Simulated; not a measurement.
# Li2Co2, PBE: a self-consistent calculation at fixed positions

Program: an electronic-structure code (development build), plane waves with its own PAW datasets. The cell is a known structure type with other elements put in, at an estimated volume. It was generated, and needn't be a real material.

## Input

Lengths are in Å, energies in eV and positions fractional. Keys for the starting density, mixing and convergence are left out.

```yaml
crystal:
  lattice:
    - [2.79307, 0.0, 3.11677]
    - [0.0, 2.79307, 0.0]
    - [2.79307, 0.0, -3.11677]
  atoms:
    - { symbol: Li, position: [0.0, 0.5, 0.5] }
    - { symbol: Li, position: [0.5, 0.5, 0.0] }
    - { symbol: Co, position: [0.0, 0.0, 0.0], spin: 3.0 }
    - { symbol: Co, position: [0.5, 0.0, 0.5], spin: 3.0 }
kpoints:
  mp_grid: { grid: [4, 6, 4], shift: [0.5, 0.0, 0.5] }
magnetization:
  spin_polarized: true
scf:
  occupations: { method: methfessel_paxton, width: 0.019 }
hamiltonian:
  pseudopotentials: { kind: paw }
  xc: pbe
basis:
  ecutwfc: 420
```

## Result

- Free energy: -10659.8192 eV per cell, -2664.9548 eV per atom (its zero depends on the PAW datasets)
- Energy extrapolated to zero smearing: -10659.8192 eV per cell
- Valence electrons: 40
- k-points at the start of the run: 24
- Spin: collinear
- Total spin moment of the cell: about 3.0 μB

Electrons near each atom are the smooth valence density's integral over a sphere (radii in Å: Li 1.40, Co 1.39). The spheres may overlap, only waves up to 11 Å⁻¹ are summed, and the values aren't ionic charges. The spin moments are the program's own, from other spheres that don't overlap.

| Atom | Electrons | Spin moment, μB |
|---|---|---|
| Li 1 | 3.30 | -0.06 |
| Li 2 | 3.30 | -0.06 |
| Co 3 | 16.27 | 1.64 |
| Co 4 | 16.27 | 1.64 |

Long-wave Fourier components of the smooth valence density, as its integral over the cell times exp(-iG·r), in electrons:

| h k l | d, Å | Re | Im |
|---|---|---|---|
| 1 0 -1 | 3.117 | 21.7 | 0.00 |
| 0 1 0 | 2.793 | 20.5 | 0.00 |
| 1 0 1 | 2.793 | 20.5 | 0.00 |
| 0 0 2 | 2.080 | 22.8 | 0.00 |
| 1 1 -1 | 2.080 | 22.8 | 0.00 |
| 1 -1 -1 | 2.080 | 22.8 | 0.00 |
| 2 0 0 | 2.080 | 22.8 | 0.00 |
| 1 1 1 | 1.975 | 21.9 | 0.00 |
| 1 -1 1 | 1.975 | 21.9 | 0.00 |
| 0 1 2 | 1.668 | 13.4 | 0.00 |
| 0 1 -2 | 1.668 | 13.4 | 0.00 |
| 2 1 0 | 1.668 | 13.4 | 0.00 |
| 2 -1 0 | 1.668 | 13.4 | 0.00 |
| 2 0 -2 | 1.558 | 17.4 | 0.00 |

This state isn't known to be the ground state.
